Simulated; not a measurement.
# Cl3F, a composed functional: a self-consistent calculation at fixed positions

Program: an electronic-structure code (development build), plane waves with its own PAW datasets. The cell is a crystal's, with a point defect. It was generated, and needn't be a real material.

## Input

Lengths are in Å, energies in eV and positions fractional. Keys for the starting density, mixing and convergence are left out.

```yaml
crystal:
  lattice:
    - [2.945633, 2.061887, 0.111808]
    - [2.899005, -1.997201, -0.049397]
    - [-0.080945, -0.290052, -7.869937]
  atoms:
    - { symbol: Cl, position: [0.10902, 0.873926, 0.894256] }
    - { symbol: F, position: [0.38632, 0.624167, 0.4046] }
    - { symbol: Cl, position: [0.849114, 0.138124, 0.096489] }
    - { symbol: Cl, position: [0.639435, 0.370525, 0.608403] }
kpoints:
  mp_grid: { grid: [5, 6, 3], shift: [0.5, 0.0, 0.5] }
magnetization:
  spin_polarized: false
scf:
  occupations: { method: methfessel_paxton, width: 0.017 }
  lower_state_search: "off"
hamiltonian:
  pseudopotentials: { kind: paw }
  xc: { exchange: r2scan, correlation: pbesol }
basis:
  ecutwfc: 500
```

## Result

- Free energy: -4068.2113 eV per cell, -1017.0528 eV per atom (its zero depends on the PAW datasets)
- Energy extrapolated to zero smearing: -4068.2113 eV per cell
- Valence electrons: 28
- k-points at the start of the run: 46
- Spin: not polarised

Electrons near each atom are the smooth valence density's integral over a sphere (radii in Å: Cl 1.28, F 0.96). The spheres may overlap, only waves up to 11 Å⁻¹ are summed, and the values aren't ionic charges.

| Atom | Electrons |
|---|---|
| Cl 1 | 6.24 |
| F 2 | 6.57 |
| Cl 3 | 6.24 |
| Cl 4 | 6.04 |

Long-wave Fourier components of the smooth valence density, as its integral over the cell times exp(-iG·r), in electrons:

| h k l | d, Å | Re | Im |
|---|---|---|---|
| 0 0 1 | 7.851 | -0.39 | 0.40 |
| 0 0 2 | 3.925 | 5.84 | 1.28 |
| 1 0 0 | 3.362 | -1.43 | -0.06 |
| 0 1 0 | 3.296 | -1.40 | 1.03 |
| 1 0 -1 | 3.178 | 9.84 | 0.08 |
| 0 1 1 | 3.095 | 9.51 | -0.57 |
| 1 0 1 | 3.011 | 7.83 | 2.85 |
| 0 1 -1 | 2.985 | 7.67 | -2.34 |
| 1 1 0 | 2.921 | 14.6 | 0.05 |
| 1 1 -1 | 2.756 | -1.59 | 1.79 |
| 1 1 1 | 2.720 | -1.88 | -0.13 |
| 1 0 -2 | 2.653 | -9.65 | 0.91 |
| 0 0 3 | 2.617 | 0.68 | -2.56 |
| 0 1 2 | 2.590 | -9.46 | -0.78 |

This state isn't known to be the ground state.
